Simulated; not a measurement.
# O2Cu2Cs2, a composed functional: a self-consistent calculation at fixed positions

Program: an electronic-structure code (development build), plane waves with its own PAW datasets. The cell matches entry 1536958 of the Crystallography Open Database, at 0.995 times its volume per atom.

## Input

Lengths are in Å, energies in eV and positions fractional. Keys for the starting density, mixing and convergence are left out.

```yaml
crystal:
  lattice:
    - [2.94472316, 5.11070957, 0.0]
    - [2.94472316, -5.11070957, 0.0]
    - [0.0, 0.0, -5.07776302]
  atoms:
    - { symbol: O, position: [0.8739, 0.1261, 0.75] }
    - { symbol: O, position: [0.1261, 0.8739, 0.25] }
    - { symbol: Cu, position: [0.0, 0.0, 0.0], spin: 1.0 }
    - { symbol: Cu, position: [0.0, 0.0, 0.5], spin: 1.0 }
    - { symbol: Cs, position: [0.3285, 0.6715, 0.75] }
    - { symbol: Cs, position: [0.6715, 0.3285, 0.25] }
kpoints:
  mp_grid: { grid: [2, 2, 2], shift: [0, 0, 0] }
magnetization:
  spin_polarized: true
scf:
  occupations: { method: gaussian, width: 0.09 }
hamiltonian:
  pseudopotentials: { kind: paw }
  xc: { exchange: pbe, correlation: pbe, exx: { coeff: 0.234 } }
basis:
  ecutwfc: 420
```

## Result

The hybrid ran on the mesh above. Its free energy and density were then corrected to a 4×4×4 mesh, by adding the change that a PBE run showed between the two meshes.

- Free energy: -25732.9895 eV per cell, -4288.8316 eV per atom (its zero depends on the PAW datasets)
- Valence electrons: 68
- k-points at the start of the run: 6
- Spin: collinear, with every site's spin moment under 0.01 μB

Electrons near each atom are the smooth valence density's integral over a sphere (radii in Å: O 0.95, Cu 1.40, Cs 1.40). The spheres may overlap, only waves up to 11 Å⁻¹ are summed, and the values aren't ionic charges.

| Atom | Electrons |
|---|---|
| O 1 | 5.69 |
| O 2 | 5.69 |
| Cu 3 | 19.33 |
| Cu 4 | 19.33 |
| Cs 5 | 6.71 |
| Cs 6 | 6.71 |

Long-wave Fourier components of the smooth valence density, as its integral over the cell times exp(-iG·r), in electrons:

| h k l | d, Å | Re | Im |
|---|---|---|---|
| 1 -1 0 | 5.111 | 27.5 | 0.00 |
| 0 1 0 | 5.103 | 36.7 | 0.00 |
| 1 0 0 | 5.103 | 36.7 | 0.00 |
| 1 -1 1 | 3.602 | -17.0 | 0.00 |
| 1 -1 -1 | 3.602 | 17.0 | 0.00 |
| 0 1 1 | 3.599 | -0.03 | 0.00 |
| 0 1 -1 | 3.599 | 0.03 | 0.00 |
| 1 0 1 | 3.599 | 0.03 | 0.00 |
| 1 0 -1 | 3.599 | -0.03 | 0.00 |
| 1 -2 0 | 2.949 | 28.1 | 0.00 |
| 2 -1 0 | 2.949 | 28.1 | 0.00 |
| 1 1 0 | 2.945 | 43.5 | 0.00 |
| 2 -2 0 | 2.555 | 17.3 | 0.00 |
| 0 2 0 | 2.551 | 24.4 | 0.00 |

This state isn't known to be the ground state.
